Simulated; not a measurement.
# Rb4H4, LDA: a self-consistent calculation at fixed positions

Program: an electronic-structure code (development build), plane waves with its own PAW datasets. The cell is strained, with displaced atoms. It was generated, and needn't be a real material.

## Input

Lengths are in Å, energies in eV and positions fractional. Keys for the starting density, mixing and convergence are left out.

```yaml
crystal:
  lattice:
    - [-6.152274, 0.002411, 0.000223]
    - [-0.000223, 0.003782, 6.120301]
    - [3.073614, 6.121346, 3.063821]
  atoms:
    - { symbol: Rb, position: [0.974151, 0.024006, 0.006892] }
    - { symbol: Rb, position: [0.543146, 0.448063, 0.029525] }
    - { symbol: Rb, position: [0.736496, 0.821696, 0.543981] }
    - { symbol: Rb, position: [0.228089, 0.297007, 0.499261] }
    - { symbol: H, position: [0.722782, 0.314495, 0.4597] }
    - { symbol: H, position: [0.324581, 0.76947, 0.503196] }
    - { symbol: H, position: [0.028823, 0.49715, 0.99872] }
    - { symbol: H, position: [0.480933, 0.060713, 0.959373] }
kpoints:
  mp_grid: { grid: [4, 4, 3], shift: [0.5, 0.5, 0.5] }
magnetization:
  spin_polarized: false
scf:
  occupations: { method: fermi_dirac, width: 0.014 }
  lower_state_search: "off"
hamiltonian:
  pseudopotentials: { kind: paw }
  xc: lda
basis:
  ecutwfc: 420
```

## Result

- Free energy: -12746.4146 eV per cell, -1593.3018 eV per atom (its zero depends on the PAW datasets)
- Energy extrapolated to zero smearing: -12746.4146 eV per cell
- Valence electrons: 40
- k-points at the start of the run: 24
- Spin: not polarised

Electrons near each atom are the smooth valence density's integral over a sphere (radii in Å: Rb 1.40, H 0.66). The spheres may overlap, only waves up to 11 Å⁻¹ are summed, and the values aren't ionic charges.

| Atom | Electrons |
|---|---|
| Rb 1 | 7.44 |
| Rb 2 | 7.46 |
| Rb 3 | 7.46 |
| Rb 4 | 7.44 |
| H 5 | 0.57 |
| H 6 | 0.57 |
| H 7 | 0.56 |
| H 8 | 0.57 |

Long-wave Fourier components of the smooth valence density, as its integral over the cell times exp(-iG·r), in electrons:

| h k l | d, Å | Re | Im |
|---|---|---|---|
| 0 0 1 | 6.121 | 0.13 | 0.33 |
| 1 0 0 | 5.499 | -0.22 | 2.69 |
| 1 0 -1 | 5.495 | 1.75 | 2.17 |
| 0 1 1 | 5.477 | -2.61 | -0.98 |
| 0 1 0 | 5.471 | 0.84 | -3.93 |
| 1 1 0 | 4.339 | 0.32 | 3.03 |
| 1 -1 -1 | 4.339 | 1.44 | -7.09 |
| 1 1 1 | 3.542 | 15.4 | -3.92 |
| 1 -1 -2 | 3.540 | 12.7 | 7.75 |
| 1 -1 0 | 3.539 | 14.4 | 2.92 |
| 1 1 -1 | 3.537 | 16.5 | 1.75 |
| 1 0 1 | 3.402 | -0.35 | 2.26 |
| 1 0 -2 | 3.399 | -2.39 | 0.05 |
| 0 1 2 | 3.397 | 2.84 | -2.88 |

This state isn't known to be the ground state.
